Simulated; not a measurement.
# H3Sn3Ga3Ca3, r2SCAN: a self-consistent calculation at fixed positions

Program: an electronic-structure code (development build), plane waves with its own PAW datasets. The cell is a slab in vacuum. It was generated, and needn't be a real material.

## Input

Lengths are in Å, energies in eV and positions fractional. Keys for the starting density, mixing and convergence are left out.

```yaml
crystal:
  lattice:
    - [4.926887, 0.0, 0.0]
    - [0.003886, -4.341654, 0.0]
    - [0.0, 0.0, 19.769432]
  atoms:
    - { symbol: H, position: [0.978823, 0.084793, 0.158921] }
    - { symbol: H, position: [0.967658, 0.563923, 0.346153] }
    - { symbol: H, position: [0.013143, 0.105452, 0.54583] }
    - { symbol: Sn, position: [0.422209, 0.567968, 0.096227] }
    - { symbol: Sn, position: [0.454117, 0.050936, 0.284883] }
    - { symbol: Sn, position: [0.43705, 0.540381, 0.474287] }
    - { symbol: Ga, position: [0.603548, 0.025682, 0.159393] }
    - { symbol: Ga, position: [0.626769, 0.60361, 0.352058] }
    - { symbol: Ga, position: [0.66284, 0.07226, 0.527465] }
    - { symbol: Ca, position: [0.000329, 0.050098, 0.037219] }
    - { symbol: Ca, position: [0.022793, 0.577821, 0.215702] }
    - { symbol: Ca, position: [0.022591, 0.059112, 0.412023] }
kpoints:
  mp_grid: { grid: [4, 4, 1], shift: [0.5, 0.5, 0.0] }
magnetization:
  spin_polarized: false
scf:
  occupations: { method: fermi_dirac, width: 0.037 }
  lower_state_search: "off"
hamiltonian:
  pseudopotentials: { kind: paw }
  xc: r2scan
basis:
  ecutwfc: 500
```

## Result

- Free energy: -35001.6843 eV per cell, -2916.8070 eV per atom (its zero depends on the PAW datasets)
- Energy extrapolated to zero smearing: -35001.6843 eV per cell
- Valence electrons: 114
- k-points at the start of the run: 8
- Spin: not polarised

Electrons near each atom are the smooth valence density's integral over a sphere (radii in Å: H 0.66, Sn 1.40, Ga 1.40, Ca 1.40). The spheres may overlap, only waves up to 11 Å⁻¹ are summed, and the values aren't ionic charges.

| Atom | Electrons |
|---|---|
| H 1 | 0.64 |
| H 2 | 0.67 |
| H 3 | 0.61 |
| Sn 4 | 12.38 |
| Sn 5 | 12.45 |
| Sn 6 | 12.41 |
| Ga 7 | 12.20 |
| Ga 8 | 12.26 |
| Ga 9 | 11.98 |
| Ca 10 | 8.31 |
| Ca 11 | 8.37 |
| Ca 12 | 8.38 |

Long-wave Fourier components of the smooth valence density, as the integral over the cell of the density times exp(-iG·r), in electrons:

| h k l | d, Å | Re | Im |
|---|---|---|---|
| 0 0 1 | 19.769 | -16.5 | -60.9 |
| 0 0 2 | 9.885 | 12.3 | -6.55 |
| 0 0 3 | 6.590 | -15.8 | -14.8 |
| 0 0 4 | 4.942 | 3.77 | -9.20 |
| 1 0 0 | 4.927 | -28.2 | 9.32 |
| 1 0 1 | 4.781 | 13.5 | 7.01 |
| 1 0 -1 | 4.781 | 8.95 | -25.1 |
| 1 0 2 | 4.410 | -0.02 | 4.38 |
| 1 0 -2 | 4.410 | 0.25 | -2.22 |
| 0 1 0 | 4.342 | 9.22 | 1.91 |
| 0 1 1 | 4.241 | 6.60 | 0.50 |
| 0 1 -1 | 4.241 | -4.59 | 4.22 |
| 0 1 2 | 3.975 | -3.08 | -12.0 |
| 0 1 -2 | 3.975 | 2.84 | 2.57 |

This state isn't known to be the ground state.
